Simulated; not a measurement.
# O2, a composed functional: a self-consistent calculation at fixed positions

Program: an electronic-structure code (development build), plane waves with its own PAW datasets. The system is an isolated atom, molecule or cluster in a periodic box.

## Input

Lengths are in Å, energies in eV and positions fractional. Keys for the starting density, mixing and convergence are left out.

```yaml
crystal:
  lattice:
    - [9.032818, 0.0, 0.0]
    - [0.0, 11.871617, 0.0]
    - [0.0, 0.0, 9.555114]
  atoms:
    - { symbol: O, position: [0.169077, 0.493162, 0.673069] }
    - { symbol: O, position: [0.247715, 0.579296, 0.718545] }
kpoints:
  mp_grid: { grid: [1, 1, 1], shift: [0.0, 0.0, 0.0] }
magnetization:
  spin_polarized: false
scf:
  occupations: { method: fermi_dirac }
  lower_state_search: "off"
hamiltonian:
  pseudopotentials: { kind: paw }
  xc:
    exchange: { pbe: { weight: 1.0, kappa: 0.709, mu: 0.1522 } }
    correlation: pbe
basis:
  ecutwfc: 420
```

## Result

- Free energy: -1117.3892 eV per cell, -558.6946 eV per atom (its zero depends on the PAW datasets)
- Energy extrapolated to zero smearing: -1117.2506 eV per cell
- Valence electrons: 12
- k-points at the start of the run: 1
- Spin: not polarised

Electrons near each atom are the smooth valence density's integral over a sphere (radii in Å: O 0.95). The spheres may overlap, only waves up to 11 Å⁻¹ are summed, and the values aren't ionic charges.

| Atom | Electrons |
|---|---|
| O 1 | 5.58 |
| O 2 | 5.58 |

Long-wave Fourier components of the smooth valence density, as its integral over the cell times exp(-iG·r), in electrons:

| h k l | d, Å | Re | Im |
|---|---|---|---|
| 0 1 0 | 11.872 | -11.0 | 2.55 |
| 0 0 1 | 9.555 | -3.82 | 10.8 |
| 1 0 0 | 9.033 | 2.88 | -10.8 |
| 0 1 1 | 7.444 | 1.16 | -10.3 |
| 0 1 -1 | 7.444 | 6.01 | 9.43 |
| 1 1 0 | 7.189 | -0.33 | 9.74 |
| 1 -1 0 | 7.189 | -5.27 | 9.91 |
| 1 0 1 | 6.564 | 8.44 | 5.80 |
| 1 0 -1 | 6.564 | -11.0 | 0.87 |
| 0 2 0 | 5.936 | 8.37 | -4.10 |
| 1 1 1 | 5.744 | -7.93 | -3.12 |
| 1 1 -1 | 5.744 | 9.59 | -3.04 |
| 1 -1 1 | 5.744 | -7.25 | -7.92 |
| 1 -1 -1 | 5.744 | 10.5 | 1.58 |

This state isn't known to be the ground state.
